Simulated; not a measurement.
# Cl2Ba2H2, PBE: a self-consistent calculation at fixed positions

Program: an electronic-structure code (development build), plane waves with its own PAW datasets. The cell matches entry 1534955 of the Crystallography Open Database, at 0.989 times its volume per atom.

## Input

Lengths are in Å, energies in eV and positions fractional. Keys for the starting density, mixing and convergence are left out.

```yaml
crystal:
  lattice:
    - [4.377769, 0.0, 0.0]
    - [0.0, 4.377769, 0.0]
    - [0.0, 0.0, 7.211264]
  atoms:
    - { symbol: Cl, position: [0.25, 0.25, 0.6526] }
    - { symbol: Cl, position: [0.75, 0.75, 0.3474] }
    - { symbol: Ba, position: [0.25, 0.25, 0.2091] }
    - { symbol: Ba, position: [0.75, 0.75, 0.7909] }
    - { symbol: H, position: [0.75, 0.25, 0.0] }
    - { symbol: H, position: [0.25, 0.75, 0.0] }
kpoints:
  mp_grid: { grid: [4, 4, 3], shift: [0.0, 0.0, 0.0] }
magnetization:
  spin_polarized: false
scf:
  occupations: { method: gaussian, width: 0.0287 }
  lower_state_search: "off"
hamiltonian:
  pseudopotentials: { kind: paw }
  xc: pbe
basis:
  ecutwfc: 420
```

## Result

- Free energy: -14099.4268 eV per cell, -2349.9045 eV per atom (its zero depends on the PAW datasets)
- Energy extrapolated to zero smearing: -14099.4268 eV per cell
- Valence electrons: 36
- k-points at the start of the run: 12
- Spin: not polarised

Electrons near each atom are the smooth valence density's integral over a sphere (radii in Å: Cl 1.28, Ba 1.40, H 0.66). The spheres may overlap, only waves up to 11 Å⁻¹ are summed, and the values aren't ionic charges.

| Atom | Electrons |
|---|---|
| Cl 1 | 6.23 |
| Cl 2 | 6.23 |
| Ba 3 | 7.34 |
| Ba 4 | 7.34 |
| H 5 | 0.65 |
| H 6 | 0.65 |

Long-wave Fourier components of the smooth valence density, as its integral over the cell times exp(-iG·r), in electrons:

| h k l | d, Å | Re | Im |
|---|---|---|---|
| 0 0 1 | 7.211 | -1.07 | 0.00 |
| 0 1 1 | 3.742 | -1.80 | 0.00 |
| 0 1 -1 | 3.742 | 1.80 | 0.00 |
| 1 0 1 | 3.742 | -1.80 | 0.00 |
| 1 0 -1 | 3.742 | 1.80 | 0.00 |
| 0 0 2 | 3.606 | -9.08 | 0.00 |
| 1 1 0 | 3.096 | -13.0 | 0.00 |
| 1 -1 0 | 3.096 | 13.0 | 0.00 |
| 1 1 1 | 2.845 | 3.82 | 0.00 |
| 1 1 -1 | 2.845 | 3.82 | 0.00 |
| 1 -1 1 | 2.845 | -3.82 | 0.00 |
| 1 -1 -1 | 2.845 | -3.82 | 0.00 |
| 0 1 2 | 2.783 | -8.83 | 0.00 |
| 0 1 -2 | 2.783 | 8.83 | 0.00 |

This state isn't known to be the ground state.
